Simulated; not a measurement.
# Pd2Br4, r2SCAN: a self-consistent calculation at fixed positions

Program: an electronic-structure code (development build), plane waves with its own PAW datasets. The cell is a known structure type with other elements put in, at an estimated volume. It was generated, and needn't be a real material.

## Input

Lengths are in Å, energies in eV and positions fractional. Keys for the starting density, mixing and convergence are left out.

```yaml
crystal:
  lattice:
    - [4.048966, 0.0, 0.0]
    - [0.0, 3.549487, 0.0]
    - [0.0, 0.0, 11.689927]
  atoms:
    - { symbol: Pd, position: [0.0, 0.5, 0.0] }
    - { symbol: Pd, position: [0.5, 0.0, 0.5] }
    - { symbol: Br, position: [0.173, 0.0, 0.132] }
    - { symbol: Br, position: [0.327, 0.5, 0.632] }
    - { symbol: Br, position: [0.673, 0.5, 0.368] }
    - { symbol: Br, position: [0.827, 0.0, 0.868] }
kpoints:
  mp_grid: { grid: [5, 5, 2], shift: [0.0, 0.0, 0.0] }
magnetization:
  spin_polarized: false
scf:
  occupations: { method: fermi_dirac, width: 0.0884 }
  lower_state_search: "off"
hamiltonian:
  pseudopotentials: { kind: paw }
  xc: r2scan
basis:
  ecutwfc: 500
```

## Result

- Free energy: -25145.3530 eV per cell, -4190.8922 eV per atom (its zero depends on the PAW datasets)
- Energy extrapolated to zero smearing: -25145.3518 eV per cell
- Valence electrons: 64
- k-points at the start of the run: 18
- Spin: not polarised

Electrons near each atom are the smooth valence density's integral over a sphere (radii in Å: Pd 1.40, Br 1.40). The spheres may overlap, only waves up to 11 Å⁻¹ are summed, and the values aren't ionic charges.

| Atom | Electrons |
|---|---|
| Pd 1 | 17.30 |
| Pd 2 | 17.30 |
| Br 3 | 6.13 |
| Br 4 | 6.13 |
| Br 5 | 6.13 |
| Br 6 | 6.13 |

Long-wave Fourier components of the smooth valence density, as the integral over the cell of the density times exp(-iG·r), in electrons:

| h k l | d, Å | Re | Im |
|---|---|---|---|
| 0 0 2 | 5.845 | 29.7 | 0.00 |
| 1 0 1 | 3.826 | 32.0 | 0.00 |
| 1 0 -1 | 3.826 | 32.0 | 0.00 |
| 0 1 1 | 3.396 | -15.9 | 0.00 |
| 0 1 -1 | 3.396 | -15.9 | 0.00 |
| 1 0 2 | 3.328 | -11.6 | 0.00 |
| 1 0 -2 | 3.328 | 11.6 | 0.00 |
| 0 0 4 | 2.922 | 12.2 | 0.00 |
| 1 0 3 | 2.808 | 18.2 | 0.00 |
| 1 0 -3 | 2.808 | 18.2 | 0.00 |
| 1 1 0 | 2.669 | -16.9 | 0.00 |
| 1 -1 0 | 2.669 | -16.9 | 0.00 |
| 0 1 3 | 2.624 | -27.6 | 0.00 |
| 0 1 -3 | 2.624 | -27.6 | 0.00 |

This state isn't known to be the ground state.
